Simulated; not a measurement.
# Au4Ho2, r2SCAN: a self-consistent calculation at fixed positions

Program: an electronic-structure code (development build), plane waves with its own PAW datasets. The cell is a known structure type with other elements put in, at an estimated volume. It was generated, and needn't be a real material.

## Input

Lengths are in Å, energies in eV and positions fractional. Keys for the starting density, mixing and convergence are left out.

```yaml
crystal:
  lattice:
    - [0.0, 7.27685018, 0.0]
    - [3.63842509, 0.0, 0.0]
    - [1.81921304, 1.81921304, -4.44119483]
  atoms:
    - { symbol: Au, position: [0.1665, 0.333, 0.334] }
    - { symbol: Au, position: [0.6665, 0.333, 0.334] }
    - { symbol: Au, position: [0.3335, 0.667, 0.666] }
    - { symbol: Au, position: [0.8335, 0.667, 0.666] }
    - { symbol: Ho, position: [0.0, 0.0, 0.0], spin: 4.0 }
    - { symbol: Ho, position: [0.5, 0.0, 0.0], spin: -4.0 }
kpoints:
  mp_grid: { grid: [3, 5, 4], shift: [0.0, 0.5, 0.0] }
magnetization:
  spin_polarized: true
scf:
  occupations: { method: fermi_dirac }
hamiltonian:
  pseudopotentials: { kind: paw }
  xc: r2scan
basis:
  ecutwfc: 500
```

## Result

- Free energy: -75323.3189 eV per cell, -12553.8865 eV per atom (its zero depends on the PAW datasets)
- Energy extrapolated to zero smearing: -75323.2491 eV per cell
- Valence electrons: 118
- k-points at the start of the run: 31
- Spin: collinear
- Total spin moment of the cell: about 0.0 μB

Electrons near each atom are the smooth valence density's integral over a sphere (radii in Å: Au 1.40, Ho 1.40). The spheres may overlap, only waves up to 11 Å⁻¹ are summed, and the values aren't ionic charges. The spin moments are the program's own, from other spheres that don't overlap.

| Atom | Electrons | Spin moment, μB |
|---|---|---|
| Au 1 | 17.99 | 0.00 |
| Au 2 | 17.99 | 0.00 |
| Au 3 | 17.99 | 0.00 |
| Au 4 | 17.99 | 0.00 |
| Ho 5 | 18.91 | 3.87 |
| Ho 6 | 18.91 | -3.87 |

Long-wave Fourier components of the smooth valence density, as its integral over the cell times exp(-iG·r), in electrons:

| h k l | d, Å | Re | Im |
|---|---|---|---|
| 0 0 1 | 4.441 | 2.84 | 0.00 |
| 2 0 1 | 3.367 | 3.20 | 0.00 |
| 0 1 0 | 3.367 | 3.20 | 0.00 |
| 0 1 1 | 3.367 | 3.20 | 0.00 |
| 2 0 0 | 3.367 | 3.20 | 0.00 |
| 2 -1 0 | 2.573 | 64.1 | 0.00 |
| 2 1 1 | 2.573 | 64.1 | 0.00 |
| 2 0 2 | 2.296 | 56.3 | 0.00 |
| 0 1 2 | 2.296 | 56.3 | 0.00 |
| 0 1 -1 | 2.296 | 56.3 | 0.00 |
| 2 0 -1 | 2.296 | 56.3 | 0.00 |
| 2 1 2 | 2.226 | 4.29 | 0.00 |
| 2 -1 1 | 2.226 | 4.30 | 0.00 |
| 2 1 0 | 2.226 | 4.30 | 0.00 |

This state isn't known to be the ground state. An open f shell has many self-consistent states, and a run often ends in a higher one.
